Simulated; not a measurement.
# TeAg2V3Se6, a composed functional: a self-consistent calculation at fixed positions

Program: an electronic-structure code (development build), plane waves with its own PAW datasets. The cell is a known structure type with other elements put in, at an estimated volume. It was generated, and needn't be a real material.

## Input

Lengths are in Å, energies in eV and positions fractional. Keys for the starting density, mixing and convergence are left out.

```yaml
crystal:
  lattice:
    - [2.8752, 4.979992, 0.0]
    - [-2.8752, 4.979992, 0.0]
    - [0.0, 0.0, 8.337545]
  atoms:
    - { symbol: Te, position: [0.0, 0.0, 0.0] }
    - { symbol: Ag, position: [0.3333, 0.3334, 0.0] }
    - { symbol: Ag, position: [0.6667, 0.6666, 0.0] }
    - { symbol: V, position: [0.3409, 0.6591, 0.5] }
    - { symbol: V, position: [0.6591, 0.0, 0.5] }
    - { symbol: V, position: [0.0, 0.3409, 0.5] }
    - { symbol: Se, position: [0.6667, 0.6666, 0.3153] }
    - { symbol: Se, position: [0.6666, 0.6667, 0.6847] }
    - { symbol: Se, position: [0.3333, 0.3334, 0.3153] }
    - { symbol: Se, position: [0.3333, 0.3333, 0.6847] }
    - { symbol: Se, position: [0.0, 0.0, 0.3254] }
    - { symbol: Se, position: [0.0, 0.0, 0.6746] }
kpoints:
  mp_grid: { grid: [4, 4, 2], shift: [0.0, 0.0, 0.5] }
magnetization:
  spin_polarized: false
scf:
  occupations: { method: gaussian, width: 0.0104 }
  lower_state_search: "off"
hamiltonian:
  pseudopotentials: { kind: paw }
  xc: { exchange: r2scan, correlation: pbesol }
basis:
  ecutwfc: 500
```

## Result

- Free energy: -63903.1045 eV per cell, -5325.2587 eV per atom (its zero depends on the PAW datasets)
- Energy extrapolated to zero smearing: -63903.1045 eV per cell
- Valence electrons: 189
- k-points at the start of the run: 10
- Spin: not polarised

Electrons near each atom are the smooth valence density's integral over a sphere (radii in Å: Te 1.40, Ag 1.40, V 1.40, Se 1.40). The spheres may overlap, only waves up to 11 Å⁻¹ are summed, and the values aren't ionic charges.

| Atom | Electrons |
|---|---|
| Te 1 | 14.04 |
| Ag 2 | 17.97 |
| Ag 3 | 17.97 |
| V 4 | 12.51 |
| V 5 | 12.51 |
| V 6 | 12.51 |
| Se 7 | 15.31 |
| Se 8 | 15.31 |
| Se 9 | 15.31 |
| Se 10 | 15.31 |
| Se 11 | 15.30 |
| Se 12 | 15.30 |

Long-wave Fourier components of the smooth valence density, as its integral over the cell times exp(-iG·r), in electrons:

| h k l | d, Å | Re | Im |
|---|---|---|---|
| 0 0 1 | 8.338 | -23.7 | 0.00 |
| 0 1 0 | 4.980 | -4.31 | 0.00 |
| 1 1 0 | 4.980 | -4.28 | 0.00 |
| 1 0 0 | 4.980 | -4.28 | 0.00 |
| 0 1 1 | 4.275 | -4.04 | 0.01 |
| 0 1 -1 | 4.275 | -4.04 | -0.01 |
| 1 1 1 | 4.275 | -4.02 | 0.00 |
| 1 1 -1 | 4.275 | -4.03 | 0.01 |
| 1 0 1 | 4.275 | -4.02 | 0.00 |
| 1 0 -1 | 4.275 | -4.03 | 0.01 |
| 0 0 2 | 4.169 | 22.2 | 0.00 |
| 0 1 2 | 3.197 | -1.75 | -0.01 |
| 0 1 -2 | 3.197 | -1.75 | 0.01 |
| 1 0 2 | 3.197 | -1.74 | 0.01 |

This state isn't known to be the ground state.
